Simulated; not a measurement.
# MgSnNi2, PBE: a self-consistent calculation at fixed positions

Program: an electronic-structure code (development build), plane waves with its own PAW datasets. The cell is disordered. It was generated, and needn't be a real material.

## Input

Lengths are in Å, energies in eV and positions fractional. Keys for the starting density, mixing and convergence are left out.

```yaml
crystal:
  lattice:
    - [3.314129, 0.123348, 0.489588]
    - [0.328415, 4.456644, -0.698805]
    - [-2.068597, -0.18031, 4.036103]
  atoms:
    - { symbol: Mg, position: [0.471812, 0.325101, 0.289658] }
    - { symbol: Sn, position: [0.587959, 0.760247, 0.796343] }
    - { symbol: Ni, position: [0.157004, 0.297519, 0.714485] }
    - { symbol: Ni, position: [0.900178, 0.814044, 0.378051] }
kpoints:
  mp_grid: { grid: [6, 4, 4], shift: [0.0, 0.5, 0.0] }
magnetization:
  spin_polarized: false
scf:
  occupations: { method: fermi_dirac }
  lower_state_search: "off"
hamiltonian:
  pseudopotentials: { kind: paw }
  xc: pbe
basis:
  ecutwfc: 420
```

## Result

- Free energy: -19627.1729 eV per cell, -4906.7932 eV per atom (its zero depends on the PAW datasets)
- Energy extrapolated to zero smearing: -19627.1355 eV per cell
- Valence electrons: 60
- k-points at the start of the run: 48
- Spin: not polarised

Electrons near each atom are the smooth valence density's integral over a sphere (radii in Å: Mg 1.40, Sn 1.40, Ni 1.38). The spheres may overlap, only waves up to 11 Å⁻¹ are summed, and the values aren't ionic charges.

| Atom | Electrons |
|---|---|
| Mg 1 | 9.27 |
| Sn 2 | 12.53 |
| Ni 3 | 17.70 |
| Ni 4 | 17.80 |

Long-wave Fourier components of the smooth valence density, as its integral over the cell times exp(-iG·r), in electrons:

| h k l | d, Å | Re | Im |
|---|---|---|---|
| 0 1 0 | 4.422 | -1.54 | 2.66 |
| 0 0 1 | 4.216 | -13.7 | 6.36 |
| 0 1 -1 | 3.396 | -9.68 | 1.96 |
| 1 0 0 | 3.173 | 4.59 | -0.22 |
| 1 0 -1 | 3.030 | -21.4 | -1.47 |
| 0 1 1 | 2.794 | 5.51 | -6.07 |
| 1 1 -1 | 2.706 | -21.2 | 4.51 |
| 1 1 0 | 2.602 | -17.1 | 9.30 |
| 1 -1 0 | 2.555 | 25.9 | 4.17 |
| 1 -1 -1 | 2.334 | 14.2 | 5.69 |
| 1 0 1 | 2.224 | 1.86 | -0.82 |
| 0 2 0 | 2.211 | -26.7 | 20.2 |
| 0 2 -1 | 2.135 | 3.37 | -2.50 |
| 0 0 2 | 2.108 | -19.2 | 12.0 |

This state isn't known to be the ground state.
